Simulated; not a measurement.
# Ti4O6, r2SCAN +U: a self-consistent calculation at fixed positions

Program: an electronic-structure code (development build), plane waves with its own PAW datasets. The cell is strained, with displaced atoms. It was generated, and needn't be a real material.

## Input

Lengths are in Å, energies in eV and positions fractional. Keys for the starting density, mixing and convergence are left out.

```yaml
crystal:
  lattice:
    - [5.43960633, 0.03193933, 0.00363995]
    - [3.002882, 4.56531945, 0.00140432]
    - [2.98845158, 1.62522433, 4.17814548]
  atoms:
    - { symbol: Ti, position: [0.09995605, 0.10825427, 0.09814221], spin: 1.0 }
    - { symbol: Ti, position: [0.39896174, 0.39807043, 0.40400434], spin: 1.0 }
    - { symbol: Ti, position: [0.89729229, 0.90212045, 0.89754405], spin: 1.0 }
    - { symbol: Ti, position: [0.59968, 0.59660887, 0.60273733], spin: 1.0 }
    - { symbol: O, position: [0.69747766, 0.79645374, 0.25237538] }
    - { symbol: O, position: [0.24785633, 0.69695523, 0.79824329] }
    - { symbol: O, position: [0.8007831, 0.2465844, 0.69349765] }
    - { symbol: O, position: [0.30051852, 0.20113656, 0.74986162] }
    - { symbol: O, position: [0.74539086, 0.30664603, 0.19511752] }
    - { symbol: O, position: [0.19331879, 0.75504152, 0.30136087] }
kpoints:
  mp_grid: { grid: [4, 4, 4], shift: [0.5, 0.5, 0.5] }
magnetization:
  spin_polarized: true
scf:
  occupations: { method: gaussian, width: 0.2025 }
hamiltonian:
  pseudopotentials: { kind: paw }
  xc: r2scan
  hubbard:
    projectors: all-electron-ortho-atomic
    sites: [{ species: Ti, l: d, u_eff: 5.12 }]
basis:
  ecutwfc: 500
```

## Result

- Free energy: -13393.7754 eV per cell, -1339.3775 eV per atom (its zero depends on the PAW datasets)
- Energy extrapolated to zero smearing: -13393.7754 eV per cell
- Valence electrons: 84
- k-points at the start of the run: 32
- Spin: collinear
- Total spin moment of the cell: about 0.0 μB

Electrons near each atom are the smooth valence density's integral over a sphere (radii in Å: Ti 1.40, O 0.95). The spheres may overlap, only waves up to 11 Å⁻¹ are summed, and the values aren't ionic charges. The spin moments are the program's own, from other spheres that don't overlap.

| Atom | Electrons | Spin moment, μB |
|---|---|---|
| Ti 1 | 15.67 | 0.26 |
| Ti 2 | 15.76 | -0.25 |
| Ti 3 | 15.72 | -0.26 |
| Ti 4 | 15.78 | 0.26 |
| O 5 | 6.50 | 0.00 |
| O 6 | 6.47 | 0.00 |
| O 7 | 6.50 | 0.00 |
| O 8 | 6.59 | 0.00 |
| O 9 | 6.47 | 0.00 |
| O 10 | 6.39 | 0.00 |

Long-wave Fourier components of the smooth valence density, as its integral over the cell times exp(-iG·r), in electrons:

| h k l | d, Å | Re | Im |
|---|---|---|---|
| 1 1 1 | 4.556 | -1.24 | 0.05 |
| 0 1 0 | 4.244 | -0.44 | -0.62 |
| 1 0 0 | 4.225 | -0.01 | 0.10 |
| 0 0 1 | 4.176 | -0.30 | 0.49 |
| 1 1 0 | 3.726 | 19.2 | 0.08 |
| 0 1 1 | 3.718 | 19.3 | -0.11 |
| 1 0 1 | 3.710 | 19.4 | 0.07 |
| 1 2 1 | 2.725 | -29.8 | 0.24 |
| 2 1 1 | 2.711 | -29.6 | -0.08 |
| 1 1 2 | 2.683 | -29.2 | -0.60 |
| 1 -1 0 | 2.573 | 17.3 | -0.07 |
| 0 1 -1 | 2.554 | 16.7 | -0.27 |
| 1 0 -1 | 2.548 | 16.7 | 0.17 |
| 2 2 1 | 2.337 | -0.15 | 0.64 |

This state isn't known to be the ground state.
